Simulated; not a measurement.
# Cl8Li6Co, a composed functional: a self-consistent calculation at fixed positions

Program: an electronic-structure code (development build), plane waves with its own PAW datasets. The cell is a slab in vacuum. It was generated, and needn't be a real material.

## Input

Lengths are in Å, energies in eV and positions fractional. Keys for the starting density, mixing and convergence are left out.

```yaml
crystal:
  lattice:
    - [7.26048, 0.0, 0.0]
    - [3.574356, 6.310623, 0.0]
    - [0.0, 0.0, 13.50623]
  atoms:
    - { symbol: Cl, position: [0.344059, 0.88992, 0.171487] }
    - { symbol: Cl, position: [0.5335, 0.537468, 0.383012] }
    - { symbol: Cl, position: [0.036596, 0.551835, 0.372575] }
    - { symbol: Cl, position: [0.849435, 0.891454, 0.168771] }
    - { symbol: Cl, position: [0.869562, 0.369864, 0.155147] }
    - { symbol: Cl, position: [0.518824, 0.027676, 0.385398] }
    - { symbol: Cl, position: [0.347215, 0.383518, 0.148763] }
    - { symbol: Cl, position: [0.059281, 0.019804, 0.372292] }
    - { symbol: Li, position: [0.054911, 0.541585, 0.058488] }
    - { symbol: Li, position: [0.554175, 0.532937, 0.054768] }
    - { symbol: Li, position: [0.686788, 0.205309, 0.287322] }
    - { symbol: Li, position: [0.180339, 0.197664, 0.271727] }
    - { symbol: Li, position: [0.194315, 0.698627, 0.277739] }
    - { symbol: Li, position: [0.548977, 0.02795, 0.047194] }
    - { symbol: Co, position: [0.00561, 0.080596, 0.059608] }
kpoints:
  mp_grid: { grid: [3, 3, 1], shift: [0.5, 0.0, 0.0] }
magnetization:
  spin_polarized: false
scf:
  occupations: { method: gaussian, width: 0.0146 }
  lower_state_search: "off"
hamiltonian:
  pseudopotentials: { kind: paw }
  xc:
    exchange: { pbe: { weight: 1.0, kappa: 0.792, mu: 0.1258 } }
    correlation: lyp
basis:
  ecutwfc: 420
```

## Result

- Free energy: -14795.8697 eV per cell, -986.3913 eV per atom (its zero depends on the PAW datasets)
- Energy extrapolated to zero smearing: -14795.8675 eV per cell
- Valence electrons: 91
- k-points at the start of the run: 5
- Spin: not polarised

Electrons near each atom are the smooth valence density's integral over a sphere (radii in Å: Cl 1.28, Li 1.40, Co 1.39). The spheres may overlap, only waves up to 11 Å⁻¹ are summed, and the values aren't ionic charges.

| Atom | Electrons |
|---|---|
| Cl 1 | 6.15 |
| Cl 2 | 6.03 |
| Cl 3 | 6.05 |
| Cl 4 | 6.15 |
| Cl 5 | 6.22 |
| Cl 6 | 6.01 |
| Cl 7 | 6.22 |
| Cl 8 | 6.14 |
| Li 9 | 2.63 |
| Li 10 | 2.45 |
| Li 11 | 2.60 |
| Li 12 | 2.81 |
| Li 13 | 2.85 |
| Li 14 | 2.39 |
| Co 15 | 16.16 |

Long-wave Fourier components of the smooth valence density, as its integral over the cell times exp(-iG·r), in electrons:

| h k l | d, Å | Re | Im |
|---|---|---|---|
| 0 0 1 | 13.506 | 16.1 | -59.3 |
| 0 0 2 | 6.753 | 0.65 | -10.4 |
| 1 0 0 | 6.317 | 14.8 | -4.41 |
| 0 1 0 | 6.311 | 13.2 | -8.61 |
| 1 1 0 | 6.269 | 13.3 | -6.05 |
| 1 0 1 | 5.722 | 9.43 | -6.06 |
| 1 0 -1 | 5.722 | 17.3 | 7.87 |
| 0 1 1 | 5.717 | 5.91 | -14.2 |
| 0 1 -1 | 5.717 | 13.4 | -2.25 |
| 1 1 1 | 5.687 | 8.26 | -12.0 |
| 1 1 -1 | 5.687 | 11.7 | 0.07 |
| 1 0 2 | 4.614 | 7.40 | -6.91 |
| 1 0 -2 | 4.614 | 5.11 | 12.2 |
| 0 1 2 | 4.611 | -0.45 | -10.6 |

This state isn't known to be the ground state.
